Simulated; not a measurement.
# ReAg2Cl6, a composed functional: a self-consistent calculation at fixed positions

Program: an electronic-structure code (development build), plane waves with its own PAW datasets. The cell is strained, with displaced atoms. It was generated, and needn't be a real material.

## Input

Lengths are in Å, energies in eV and positions fractional. Keys for the starting density, mixing and convergence are left out.

```yaml
crystal:
  lattice:
    - [6.534936, 0.048391, 0.034157]
    - [-3.22556, 5.773175, -0.102499]
    - [-3.224519, 1.824576, 5.72022]
  atoms:
    - { symbol: Re, position: [0.52242, 0.510283, 0.503616] }
    - { symbol: Ag, position: [0.779815, 0.229748, 0.274683] }
    - { symbol: Ag, position: [0.235924, 0.759927, 0.711663] }
    - { symbol: Cl, position: [0.354446, 0.253628, 0.241543] }
    - { symbol: Cl, position: [0.718054, 0.81215, 0.27732] }
    - { symbol: Cl, position: [0.123118, 0.588331, 0.256511] }
    - { symbol: Cl, position: [0.616533, 0.72721, 0.763144] }
    - { symbol: Cl, position: [0.265897, 0.170664, 0.750209] }
    - { symbol: Cl, position: [0.855597, 0.359094, 0.747498] }
kpoints:
  mp_grid: { grid: [4, 3, 3], shift: [0.0, 0.0, 0.0] }
magnetization:
  spin_polarized: false
scf:
  occupations: { method: gaussian, width: 0.1247 }
  lower_state_search: "off"
hamiltonian:
  pseudopotentials: { kind: paw }
  xc: { exchange: { rpw86: 0.48, slater: 0.52 }, correlation: lyp }
basis:
  ecutwfc: 420
```

## Result

- Free energy: -32101.4747 eV per cell, -3566.8305 eV per atom (its zero depends on the PAW datasets)
- Energy extrapolated to zero smearing: -32101.4340 eV per cell
- Valence electrons: 95
- k-points at the start of the run: 19
- Spin: not polarised

Electrons near each atom are the smooth valence density's integral over a sphere (radii in Å: Re 1.40, Ag 1.40, Cl 1.28). The spheres may overlap, only waves up to 11 Å⁻¹ are summed, and the values aren't ionic charges.

| Atom | Electrons |
|---|---|
| Re 1 | 13.55 |
| Ag 2 | 17.91 |
| Ag 3 | 17.85 |
| Cl 4 | 6.12 |
| Cl 5 | 6.34 |
| Cl 6 | 6.21 |
| Cl 7 | 6.19 |
| Cl 8 | 6.14 |
| Cl 9 | 6.17 |

Long-wave Fourier components of the smooth valence density, as its integral over the cell times exp(-iG·r), in electrons:

| h k l | d, Å | Re | Im |
|---|---|---|---|
| 0 0 1 | 5.764 | -19.4 | 0.12 |
| 0 1 0 | 5.544 | -13.5 | -0.41 |
| 1 0 0 | 5.429 | -9.20 | 1.06 |
| 1 -1 -1 | 5.339 | -13.6 | 0.57 |
| 1 0 -1 | 4.787 | -15.5 | 1.55 |
| 1 -1 0 | 4.785 | -12.8 | 2.85 |
| 0 1 1 | 4.750 | -14.5 | -2.98 |
| 0 1 -1 | 3.515 | 31.2 | -2.15 |
| 1 0 1 | 3.442 | 30.5 | -2.84 |
| 1 -1 -2 | 3.396 | 32.2 | -6.68 |
| 1 1 0 | 3.347 | 22.9 | -3.95 |
| 1 -2 -1 | 3.304 | 27.9 | -2.82 |
| 2 -1 -1 | 3.267 | 23.9 | -6.78 |
| 1 -1 1 | 2.982 | 2.95 | -0.13 |

This state isn't known to be the ground state.
